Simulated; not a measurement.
# Tb6Ga2N6, r2SCAN: a self-consistent calculation at fixed positions

Program: an electronic-structure code (development build), plane waves with its own PAW datasets. The cell is a known structure type with other elements put in, at an estimated volume. It was generated, and needn't be a real material.

## Input

Lengths are in Å, energies in eV and positions fractional. Keys for the starting density, mixing and convergence are left out.

```yaml
crystal:
  lattice:
    - [7.354093, 0.0, 0.0]
    - [-3.677046, 6.368835, 0.0]
    - [0.0, 0.0, 5.245997]
  atoms:
    - { symbol: Tb, position: [0.35678, 0.28378, 0.25] }
    - { symbol: Tb, position: [0.073, 0.35678, 0.75] }
    - { symbol: Tb, position: [0.71622, 0.073, 0.25] }
    - { symbol: Tb, position: [0.64322, 0.71622, 0.75] }
    - { symbol: Tb, position: [0.927, 0.64322, 0.25] }
    - { symbol: Tb, position: [0.28378, 0.927, 0.75] }
    - { symbol: Ga, position: [0.3333, 0.6667, 0.25] }
    - { symbol: Ga, position: [0.6666, 0.3333, 0.75] }
    - { symbol: "N", position: [0.0922, 0.3988, 0.25] }
    - { symbol: "N", position: [0.6934, 0.0922, 0.75] }
    - { symbol: "N", position: [0.6012, 0.6934, 0.25] }
    - { symbol: "N", position: [0.9078, 0.6012, 0.75] }
    - { symbol: "N", position: [0.3066, 0.9078, 0.25] }
    - { symbol: "N", position: [0.3988, 0.3066, 0.75] }
kpoints:
  mp_grid: { grid: [3, 3, 4], shift: [0.0, 0.0, 0.0] }
magnetization:
  spin_polarized: false
scf:
  occupations: { method: fermi_dirac }
  lower_state_search: standard
hamiltonian:
  pseudopotentials: { kind: paw }
  xc: r2scan
basis:
  ecutwfc: 500
```

## Result

- Free energy: -69612.9813 eV per cell, -4972.3558 eV per atom (its zero depends on the PAW datasets)
- Energy extrapolated to zero smearing: -69612.6389 eV per cell
- Valence electrons: 170
- k-points at the start of the run: 19 (the crystal's symmetry wasn't imposed)
- Spin: not polarised

Electrons near each atom are the smooth valence density's integral over a sphere (radii in Å: Tb 1.40, Ga 1.40, N 1.02). The spheres may overlap, only waves up to 11 Å⁻¹ are summed, and the values aren't ionic charges.

| Atom | Electrons |
|---|---|
| Tb 1 | 16.79 |
| Tb 2 | 16.79 |
| Tb 3 | 16.79 |
| Tb 4 | 16.79 |
| Tb 5 | 16.79 |
| Tb 6 | 16.79 |
| Ga 7 | 13.14 |
| Ga 8 | 13.14 |
| N 9 | 4.85 |
| N 10 | 4.85 |
| N 11 | 4.84 |
| N 12 | 4.85 |
| N 13 | 4.85 |
| N 14 | 4.84 |

Long-wave Fourier components of the smooth valence density, as its integral over the cell times exp(-iG·r), in electrons:

| h k l | d, Å | Re | Im |
|---|---|---|---|
| 0 1 0 | 6.369 | -12.7 | 0.00 |
| 1 0 0 | 6.369 | -12.7 | 0.00 |
| 1 -1 0 | 6.369 | -12.7 | 0.00 |
| 0 1 1 | 4.049 | 7.48 | 0.04 |
| 0 1 -1 | 4.049 | -7.48 | 0.04 |
| 1 0 1 | 4.049 | -7.48 | -0.05 |
| 1 0 -1 | 4.049 | 7.48 | -0.04 |
| 1 -1 1 | 4.049 | 7.48 | 0.05 |
| 1 -1 -1 | 4.049 | -7.48 | 0.04 |
| 1 1 0 | 3.677 | -23.0 | 0.01 |
| 1 -2 0 | 3.677 | -23.0 | 0.01 |
| 2 -1 0 | 3.677 | -23.0 | 0.01 |
| 0 2 0 | 3.184 | -22.8 | 0.00 |
| 2 0 0 | 3.184 | -22.8 | -0.01 |

This state isn't known to be the ground state.
